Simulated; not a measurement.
# CuCl6SeBa2, a composed functional: a self-consistent calculation at fixed positions

Program: an electronic-structure code (development build), plane waves with its own PAW datasets. The cell is a known structure type with other elements put in, at an estimated volume. It was generated, and needn't be a real material.

## Input

Lengths are in Å, energies in eV and positions fractional. Keys for the starting density, mixing and convergence are left out.

```yaml
crystal:
  lattice:
    - [0.0, 6.655387, 0.0]
    - [6.655387, 0.0, 0.0]
    - [3.327694, 3.327694, -5.144612]
  atoms:
    - { symbol: Cu, position: [0.0, 0.0, 0.0] }
    - { symbol: Cl, position: [0.244, 0.263, 0.0] }
    - { symbol: Cl, position: [0.263, 0.756, 0.0] }
    - { symbol: Cl, position: [0.756, 0.737, 0.0] }
    - { symbol: Cl, position: [0.737, 0.244, 0.0] }
    - { symbol: Se, position: [0.5, 0.5, 0.0] }
    - { symbol: Cl, position: [0.281, 0.281, 0.438] }
    - { symbol: Cl, position: [0.719, 0.719, 0.562] }
    - { symbol: Ba, position: [0.75, 0.25, 0.5] }
    - { symbol: Ba, position: [0.25, 0.75, 0.5] }
kpoints:
  mp_grid: { grid: [3, 3, 4], shift: [0.0, 0.0, 0.5] }
magnetization:
  spin_polarized: false
scf:
  occupations: { method: cold, width: 0.0176 }
  lower_state_search: "off"
hamiltonian:
  pseudopotentials: { kind: paw }
  xc: { exchange: { rpw86: 0.79, rpbe: 0.21 }, correlation: pbesol }
basis:
  ecutwfc: 420
```

## Result

- Free energy: -30749.9531 eV per cell, -3074.9953 eV per atom (its zero depends on the PAW datasets)
- Energy extrapolated to zero smearing: -30749.9528 eV per cell
- Valence electrons: 97
- k-points at the start of the run: 18
- Spin: not polarised

Electrons near each atom are the smooth valence density's integral over a sphere (radii in Å: Cu 1.40, Cl 1.28, Se 1.40, Ba 1.40). The spheres may overlap, only waves up to 11 Å⁻¹ are summed, and the values aren't ionic charges.

| Atom | Electrons |
|---|---|
| Cu 1 | 18.59 |
| Cl 2 | 6.37 |
| Cl 3 | 6.36 |
| Cl 4 | 6.37 |
| Cl 5 | 6.36 |
| Se 6 | 15.65 |
| Cl 7 | 6.35 |
| Cl 8 | 6.35 |
| Ba 9 | 7.29 |
| Ba 10 | 7.29 |

Long-wave Fourier components of the smooth valence density, as its integral over the cell times exp(-iG·r), in electrons:

| h k l | d, Å | Re | Im |
|---|---|---|---|
| 0 1 0 | 5.588 | 0.76 | 0.00 |
| 1 0 1 | 5.588 | 0.77 | 0.00 |
| 0 1 1 | 5.588 | 0.77 | 0.00 |
| 1 0 0 | 5.588 | 0.76 | 0.00 |
| 0 0 1 | 5.145 | 30.1 | 0.00 |
| 1 1 1 | 4.706 | 28.9 | 0.00 |
| 1 -1 0 | 4.706 | 28.9 | 0.00 |
| 1 1 0 | 3.472 | 28.0 | 0.00 |
| 1 1 2 | 3.472 | 28.0 | 0.00 |
| 1 -1 1 | 3.472 | 28.0 | 0.00 |
| 1 -1 -1 | 3.472 | 28.0 | 0.00 |
| 0 2 1 | 3.328 | 26.8 | 0.00 |
| 2 0 1 | 3.328 | 26.8 | 0.00 |
| 0 1 -1 | 3.049 | 7.35 | 0.00 |

This state isn't known to be the ground state.
